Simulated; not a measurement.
# H2Cl2, ωPBEh: a self-consistent calculation at fixed positions

Program: an electronic-structure code (development build), plane waves with its own PAW datasets. The cell is strained, with displaced atoms. It was generated, and needn't be a real material.

## Input

Lengths are in Å, energies in eV and positions fractional. Keys for the starting density, mixing and convergence are left out.

```yaml
crystal:
  lattice:
    - [-2.666696, 5.394535, 2.68254]
    - [2.704018, 0.011786, 2.696291]
    - [2.720869, 2.726887, -0.005066]
  atoms:
    - { symbol: H, position: [0.020165, 0.009844, 0.977825] }
    - { symbol: H, position: [0.495009, 0.504987, 0.031069] }
    - { symbol: Cl, position: [0.255704, 0.727072, 0.529061] }
    - { symbol: Cl, position: [0.744202, 0.26237, 0.525937] }
kpoints:
  mp_grid: { grid: [2, 3, 4], shift: [0, 0, 0] }
magnetization:
  spin_polarized: false
scf:
  occupations: { method: gaussian, width: 0.0222 }
hamiltonian:
  pseudopotentials: { kind: paw }
  xc: wpbeh
basis:
  ecutwfc: 420
```

## Result

The hybrid ran on the mesh above. Its free energy and density were then corrected to a 3×6×6 mesh, by adding the change that a PBE run showed between the two meshes.

- Free energy: -2188.2050 eV per cell, -547.0513 eV per atom (its zero depends on the PAW datasets)
- Valence electrons: 16
- k-points at the start of the run: 14
- Spin: not polarised

Electrons near each atom are the smooth valence density's integral over a sphere (radii in Å: H 0.66, Cl 1.28). The spheres may overlap, only waves up to 11 Å⁻¹ are summed, and the values aren't ionic charges.

| Atom | Electrons |
|---|---|
| H 1 | 0.24 |
| H 2 | 0.24 |
| Cl 3 | 5.98 |
| Cl 4 | 5.99 |

Long-wave Fourier components of the smooth valence density, as its integral over the cell times exp(-iG·r), in electrons:

| h k l | d, Å | Re | Im |
|---|---|---|---|
| 1 0 0 | 6.203 | -0.44 | -0.07 |
| 1 0 1 | 3.280 | 0.35 | -0.01 |
| 0 1 1 | 3.271 | 0.79 | 0.01 |
| 0 1 0 | 3.254 | -0.87 | -0.05 |
| 0 0 1 | 3.138 | -6.51 | 1.28 |
| 1 1 1 | 3.130 | -6.50 | 0.92 |
| 1 -1 0 | 3.112 | -6.44 | 0.24 |
| 2 0 0 | 3.102 | -6.50 | -0.10 |
| 2 0 1 | 2.709 | 6.30 | -1.06 |
| 1 -1 -1 | 2.703 | 6.25 | 0.80 |
| 1 1 0 | 2.695 | 6.33 | 0.12 |
| 1 0 -1 | 2.483 | 0.11 | -0.11 |
| 2 1 1 | 2.480 | -0.16 | 0.01 |
| 2 -1 0 | 2.469 | 0.90 | -0.10 |

This state isn't known to be the ground state.
